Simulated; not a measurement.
# Dy2Si2Au2, PBE: a self-consistent calculation at fixed positions

Program: an electronic-structure code (development build), plane waves with its own PAW datasets. The cell is a known structure type with other elements put in, then strained and with its atoms displaced. It was generated, and needn't be a real material.

## Input

Lengths are in Å, energies in eV and positions fractional. Keys for the starting density, mixing and convergence are left out.

```yaml
crystal:
  lattice:
    - [2.308178, 3.867091, 0.06314]
    - [-2.059937, 3.723769, -0.056205]
    - [0.200008, 0.006711, 7.145594]
  atoms:
    - { symbol: Dy, position: [0.062384, 0.993061, 0.025724] }
    - { symbol: Dy, position: [0.996105, 0.026753, 0.503957] }
    - { symbol: Si, position: [0.353153, 0.389499, 0.235149] }
    - { symbol: Si, position: [0.323318, 0.318081, 0.680777] }
    - { symbol: Au, position: [0.694164, 0.663296, 0.251563] }
    - { symbol: Au, position: [0.657044, 0.662123, 0.794132] }
kpoints:
  mp_grid: { grid: [5, 5, 3], shift: [0.0, 0.0, 0.0] }
magnetization:
  spin_polarized: true
scf:
  occupations: { method: fermi_dirac, width: 0.15 }
hamiltonian:
  pseudopotentials: { kind: paw }
  xc: pbe
basis:
  ecutwfc: 420
```

## Result

- Free energy: -48784.6808 eV per cell, -8130.7801 eV per atom (its zero depends on the PAW datasets)
- Energy extrapolated to zero smearing: -48784.3443 eV per cell
- Valence electrons: 86
- k-points at the start of the run: 38
- Spin: collinear
- Total spin moment of the cell: about 9.5 μB

Electrons near each atom are the smooth valence density's integral over a sphere (radii in Å: Dy 1.40, Si 1.40, Au 1.40). The spheres may overlap, only waves up to 11 Å⁻¹ are summed, and the values aren't ionic charges. The spin moments are the program's own, from other spheres that don't overlap.

| Atom | Electrons | Spin moment, μB |
|---|---|---|
| Dy 1 | 17.93 | 4.68 |
| Dy 2 | 17.92 | 4.67 |
| Si 3 | 3.56 | -0.01 |
| Si 4 | 3.36 | -0.01 |
| Au 5 | 18.11 | 0.01 |
| Au 6 | 17.97 | 0.01 |

Long-wave Fourier components of the smooth valence density, as its integral over the cell times exp(-iG·r), in electrons:

| h k l | d, Å | Re | Im |
|---|---|---|---|
| 0 0 1 | 7.138 | 3.28 | -3.37 |
| 1 0 0 | 3.888 | 13.7 | 16.5 |
| 1 1 0 | 3.789 | 12.3 | -27.3 |
| 0 1 0 | 3.674 | 12.1 | 18.8 |
| 0 0 2 | 3.569 | 0.09 | 0.54 |
| 1 0 1 | 3.487 | -2.02 | -6.09 |
| 1 1 -1 | 3.348 | -2.77 | -6.34 |
| 1 0 -1 | 3.346 | -3.82 | 1.61 |
| 1 1 1 | 3.346 | -0.89 | -5.73 |
| 0 1 -1 | 3.331 | -2.52 | 7.28 |
| 0 1 1 | 3.206 | -0.73 | 4.87 |
| 1 0 2 | 2.696 | 24.0 | -27.0 |
| 0 1 -2 | 2.622 | 37.6 | -10.0 |
| 1 1 -2 | 2.599 | 27.0 | 15.5 |

This state isn't known to be the ground state. An open f shell has many self-consistent states, and a run often ends in a higher one.
